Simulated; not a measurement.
# Pd2, PBE with spin-orbit coupling: a self-consistent calculation at fixed positions

Program: an electronic-structure code (development build), plane waves with its own PAW datasets. The cell is a known structure type with other elements put in, at an estimated volume. It was generated, and needn't be a real material.

## Input

Lengths are in Å, energies in eV and positions fractional. Keys for the starting density, mixing and convergence are left out.

```yaml
crystal:
  lattice:
    - [1.389649, 2.406939, 0.0]
    - [-1.389649, 2.406939, 0.0]
    - [0.0, 0.0, 4.41994]
  atoms:
    - { symbol: Pd, position: [0.3333, 0.3334, 0.25], spin: 1, spin_axis: [0.0, 0.0, 1.0] }
    - { symbol: Pd, position: [0.6666, 0.6667, 0.75], spin: 1, spin_axis: [0.0, 0.0, 1.0] }
kpoints:
  mp_grid: { grid: [7, 7, 4], shift: [0.0, 0.0, 0.0] }
magnetization:
  noncollinear: true
  spin_orbit: true
scf:
  occupations: { method: fermi_dirac, width: 0.0202 }
hamiltonian:
  pseudopotentials: { kind: paw_fr }
  xc: pbe
basis:
  ecutwfc: 420
```

## Result

- Free energy: -13949.7465 eV per cell, -6974.8733 eV per atom (its zero depends on the PAW datasets)
- Energy extrapolated to zero smearing: -13949.7431 eV per cell
- Valence electrons: 36
- k-points at the start of the run: 48
- Spin: spinor wavefunctions
- Total spin moment of the cell: about (0.0, 0.0, 0.7) μB

Electrons near each atom are the smooth valence density's integral over a sphere (radii in Å: Pd 1.40). The spheres may overlap, only waves up to 11 Å⁻¹ are summed, and the values aren't ionic charges. The spin moments are the program's own, under a smooth weight round each atom that overlaps its neighbours', so an atom can show some of a neighbour's spin and they needn't add up to the total.

| Atom | Electrons | Spin moment (x, y, z), μB |
|---|---|---|
| Pd 1 | 17.36 | 0.00, 0.00, 0.33 |
| Pd 2 | 17.36 | 0.00, 0.00, 0.33 |

Long-wave Fourier components of the smooth valence density, as its integral over the cell times exp(-iG·r), in electrons:

| h k l | d, Å | Re | Im |
|---|---|---|---|
| 0 1 0 | 2.407 | -9.41 | 0.00 |
| 1 0 0 | 2.407 | -9.41 | 0.00 |
| 1 1 0 | 2.407 | -9.41 | 0.00 |
| 0 0 2 | 2.210 | -17.0 | 0.00 |
| 0 1 1 | 2.114 | -13.9 | 0.00 |
| 0 1 -1 | 2.114 | 13.9 | 0.00 |
| 1 0 1 | 2.114 | -13.9 | 0.00 |
| 1 0 -1 | 2.114 | 13.9 | 0.00 |
| 1 1 1 | 2.114 | 13.9 | 0.00 |
| 1 1 -1 | 2.114 | -13.9 | 0.00 |
| 0 1 2 | 1.628 | 5.12 | 0.00 |
| 0 1 -2 | 1.628 | 5.12 | 0.00 |
| 1 0 2 | 1.628 | 5.12 | 0.00 |
| 1 0 -2 | 1.628 | 5.12 | 0.00 |

This state isn't known to be the ground state.
